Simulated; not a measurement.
# LiHAg2, CAM-B3LYP: a self-consistent calculation at fixed positions

Program: an electronic-structure code (development build), plane waves with its own PAW datasets. The cell is a known structure type with other elements put in, then strained and with its atoms displaced. It was generated, and needn't be a real material.

## Input

Lengths are in Å, energies in eV and positions fractional. Keys for the starting density, mixing and convergence are left out.

```yaml
crystal:
  lattice:
    - [-0.00467, 2.958717, 2.982962]
    - [2.948318, -0.000759, 2.97905]
    - [2.954438, 2.960926, -0.006879]
  atoms:
    - { symbol: Li, position: [0.448394, 0.522297, 0.534773] }
    - { symbol: H, position: [0.971623, 0.976815, 0.045769] }
    - { symbol: Ag, position: [0.18335, 0.319717, 0.253344] }
    - { symbol: Ag, position: [0.809407, 0.745828, 0.729659] }
kpoints:
  mp_grid: { grid: [3, 3, 3], shift: [0, 0, 0] }
magnetization:
  spin_polarized: false
scf:
  occupations: { method: fermi_dirac }
hamiltonian:
  pseudopotentials: { kind: paw }
  xc: cam_b3lyp
basis:
  ecutwfc: 420
```

## Result

The hybrid ran on the mesh above. Its free energy and density were then corrected to a 5×5×5 mesh, by adding the change that a BLYP run showed between the two meshes.

- Free energy: -15437.3115 eV per cell, -3859.3279 eV per atom (its zero depends on the PAW datasets)
- Valence electrons: 42
- k-points at the start of the run: 14
- Spin: not polarised

Electrons near each atom are the smooth valence density's integral over a sphere (radii in Å: Li 1.40, H 0.66, Ag 1.40). The spheres may overlap, only waves up to 11 Å⁻¹ are summed, and the values aren't ionic charges.

| Atom | Electrons |
|---|---|
| Li 1 | 3.31 |
| H 2 | 0.48 |
| Ag 3 | 18.17 |
| Ag 4 | 18.19 |

Long-wave Fourier components of the smooth valence density, as its integral over the cell times exp(-iG·r), in electrons:

| h k l | d, Å | Re | Im |
|---|---|---|---|
| 0 0 1 | 3.431 | -3.35 | 0.14 |
| 1 0 0 | 3.427 | 9.55 | -0.27 |
| 0 1 0 | 3.421 | -7.52 | 1.68 |
| 1 1 1 | 3.420 | -3.77 | 0.41 |
| 1 1 0 | 2.984 | -22.0 | 5.09 |
| 1 0 1 | 2.960 | -21.2 | -1.68 |
| 0 1 1 | 2.954 | -21.2 | 2.88 |
| 1 0 -1 | 2.103 | 17.5 | 0.46 |
| 0 1 -1 | 2.103 | 19.0 | -4.24 |
| 2 1 1 | 2.101 | 17.5 | -1.18 |
| 1 2 1 | 2.096 | 18.5 | -6.00 |
| 1 1 2 | 2.091 | 19.6 | -1.83 |
| 1 -1 0 | 2.090 | 15.7 | 3.94 |
| 1 1 -1 | 1.799 | 2.22 | -1.18 |

This state isn't known to be the ground state.
